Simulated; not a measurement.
# Au4Rh, r2SCAN: a self-consistent calculation at fixed positions

Program: an electronic-structure code (development build), plane waves with its own PAW datasets. The cell is a known structure type with other elements put in, then strained and with its atoms displaced. It was generated, and needn't be a real material.

## Input

Lengths are in Å, energies in eV and positions fractional. Keys for the starting density, mixing and convergence are left out.

```yaml
crystal:
  lattice:
    - [-0.141408, 0.023794, 3.861242]
    - [3.188226, -3.349018, 1.798954]
    - [3.167188, 3.186572, -2.02436]
  atoms:
    - { symbol: Au, position: [0.441663, 0.668698, 0.560867] }
    - { symbol: Au, position: [0.214937, 0.455934, 0.744544] }
    - { symbol: Au, position: [0.517005, 0.269079, 0.34259] }
    - { symbol: Au, position: [0.804624, 0.642421, 0.234527] }
    - { symbol: Rh, position: [0.923994, 0.029612, 0.005683] }
kpoints:
  mp_grid: { grid: [5, 4, 4], shift: [0.5, 0.0, 0.0] }
magnetization:
  spin_polarized: false
scf:
  occupations: { method: fermi_dirac }
  lower_state_search: "off"
hamiltonian:
  pseudopotentials: { kind: paw }
  xc: r2scan
basis:
  ecutwfc: 500
```

## Result

- Free energy: -59058.1178 eV per cell, -11811.6236 eV per atom (its zero depends on the PAW datasets)
- Energy extrapolated to zero smearing: -59058.0598 eV per cell
- Valence electrons: 93
- k-points at the start of the run: 42
- Spin: not polarised

Electrons near each atom are the smooth valence density's integral over a sphere (radii in Å: Au 1.40, Rh 1.40). The spheres may overlap, only waves up to 11 Å⁻¹ are summed, and the values aren't ionic charges.

| Atom | Electrons |
|---|---|
| Au 1 | 19.50 |
| Au 2 | 18.77 |
| Au 3 | 18.73 |
| Au 4 | 18.46 |
| Rh 5 | 16.15 |

Long-wave Fourier components of the smooth valence density, as its integral over the cell times exp(-iG·r), in electrons:

| h k l | d, Å | Re | Im |
|---|---|---|---|
| 0 1 0 | 4.673 | -20.0 | 3.34 |
| 0 0 1 | 4.446 | -7.64 | -7.41 |
| 1 0 -1 | 3.402 | 1.23 | 6.26 |
| 1 0 0 | 3.335 | -7.17 | 1.71 |
| 1 1 -1 | 3.308 | 1.32 | -3.46 |
| 0 1 -1 | 3.276 | 18.9 | 1.35 |
| 1 1 0 | 3.193 | 5.52 | 14.2 |
| 0 1 1 | 3.168 | 15.7 | -9.83 |
| 1 -1 -1 | 2.404 | 33.9 | 5.00 |
| 1 -1 0 | 2.402 | 13.7 | 6.55 |
| 0 2 0 | 2.336 | 0.13 | -12.6 |
| 1 0 -2 | 2.331 | 1.75 | 5.21 |
| 1 1 -2 | 2.320 | 36.1 | -8.50 |
| 1 2 -1 | 2.307 | 6.73 | 2.14 |

This state isn't known to be the ground state.
